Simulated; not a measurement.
# H8Cl8, a composed functional: a self-consistent calculation at fixed positions

Program: an electronic-structure code (development build), plane waves with its own PAW datasets. The cell is a known structure type with other elements put in, then strained and with its atoms displaced. It was generated, and needn't be a real material.

## Input

Lengths are in Å, energies in eV and positions fractional. Keys for the starting density, mixing and convergence are left out.

```yaml
crystal:
  lattice:
    - [-3.762855, 5.006054, 3.86026]
    - [4.485713, -5.02178, 3.949143]
    - [3.56595, 4.875243, -3.865769]
  atoms:
    - { symbol: H, position: [0.223765, 0.496878, 0.925409] }
    - { symbol: H, position: [0.429794, 0.003313, 0.233948] }
    - { symbol: H, position: [0.77018, 0.500821, 0.071948] }
    - { symbol: H, position: [0.56015, 0.994981, 0.764654] }
    - { symbol: H, position: [0.424722, 0.50925, 0.276038] }
    - { symbol: H, position: [0.759479, 0.975646, 0.417549] }
    - { symbol: H, position: [0.570059, 0.483028, 0.723231] }
    - { symbol: H, position: [0.252893, 0.029878, 0.584088] }
    - { symbol: Cl, position: [0.230476, 0.493819, 0.73538] }
    - { symbol: Cl, position: [0.240169, 0.006049, 0.235787] }
    - { symbol: Cl, position: [0.774409, 0.501727, 0.26256] }
    - { symbol: Cl, position: [0.75838, 0.995451, 0.770533] }
    - { symbol: Cl, position: [0.249516, 0.523235, 0.278249] }
    - { symbol: Cl, position: [0.755075, 0.978728, 0.223067] }
    - { symbol: Cl, position: [0.751285, 0.475011, 0.720262] }
    - { symbol: Cl, position: [0.260474, 0.030687, 0.77817] }
kpoints:
  mp_grid: { grid: [3, 3, 3], shift: [0.5, 0.0, 0.5] }
magnetization:
  spin_polarized: false
scf:
  occupations: { method: fermi_dirac }
  lower_state_search: "off"
hamiltonian:
  pseudopotentials: { kind: paw }
  xc: { exchange: { rpw86: 0.22, b88: 0.78 }, correlation: lyp }
basis:
  ecutwfc: 420
```

## Result

- Free energy: -8831.0309 eV per cell, -551.9394 eV per atom (its zero depends on the PAW datasets)
- Energy extrapolated to zero smearing: -8831.0309 eV per cell
- Valence electrons: 64
- k-points at the start of the run: 14
- Spin: not polarised

Electrons near each atom are the smooth valence density's integral over a sphere (radii in Å: H 0.66, Cl 1.28). The spheres may overlap, only waves up to 11 Å⁻¹ are summed, and the values aren't ionic charges.

| Atom | Electrons |
|---|---|
| H 1 | 0.69 |
| H 2 | 0.64 |
| H 3 | 0.68 |
| H 4 | 0.60 |
| H 5 | 0.70 |
| H 6 | 0.64 |
| H 7 | 0.68 |
| H 8 | 0.66 |
| Cl 9 | 6.27 |
| Cl 10 | 6.22 |
| Cl 11 | 6.26 |
| Cl 12 | 6.19 |
| Cl 13 | 6.27 |
| Cl 14 | 6.23 |
| Cl 15 | 6.26 |
| Cl 16 | 6.24 |

Long-wave Fourier components of the smooth valence density, as its integral over the cell times exp(-iG·r), in electrons:

| h k l | d, Å | Re | Im |
|---|---|---|---|
| 1 -1 0 | 6.337 | -0.39 | -0.01 |
| 0 1 -1 | 6.123 | 0.23 | 0.05 |
| 1 0 0 | 6.120 | -0.48 | -0.05 |
| 0 0 1 | 6.107 | 0.12 | -0.03 |
| 0 1 0 | 5.897 | -0.06 | -0.69 |
| 1 0 -1 | 5.321 | 0.02 | 0.99 |
| 1 -1 1 | 4.938 | -0.13 | 0.01 |
| 1 -1 -1 | 4.003 | 0.15 | 0.23 |
| 1 1 -1 | 3.901 | -0.36 | 0.83 |
| 1 -2 1 | 3.840 | -0.24 | -0.13 |
| 1 0 1 | 3.734 | 0.27 | -0.46 |
| 2 -1 0 | 3.665 | -0.06 | 0.15 |
| 0 1 -2 | 3.576 | 0.17 | -0.09 |
| 1 -2 0 | 3.522 | 5.26 | -0.03 |

This state isn't known to be the ground state.
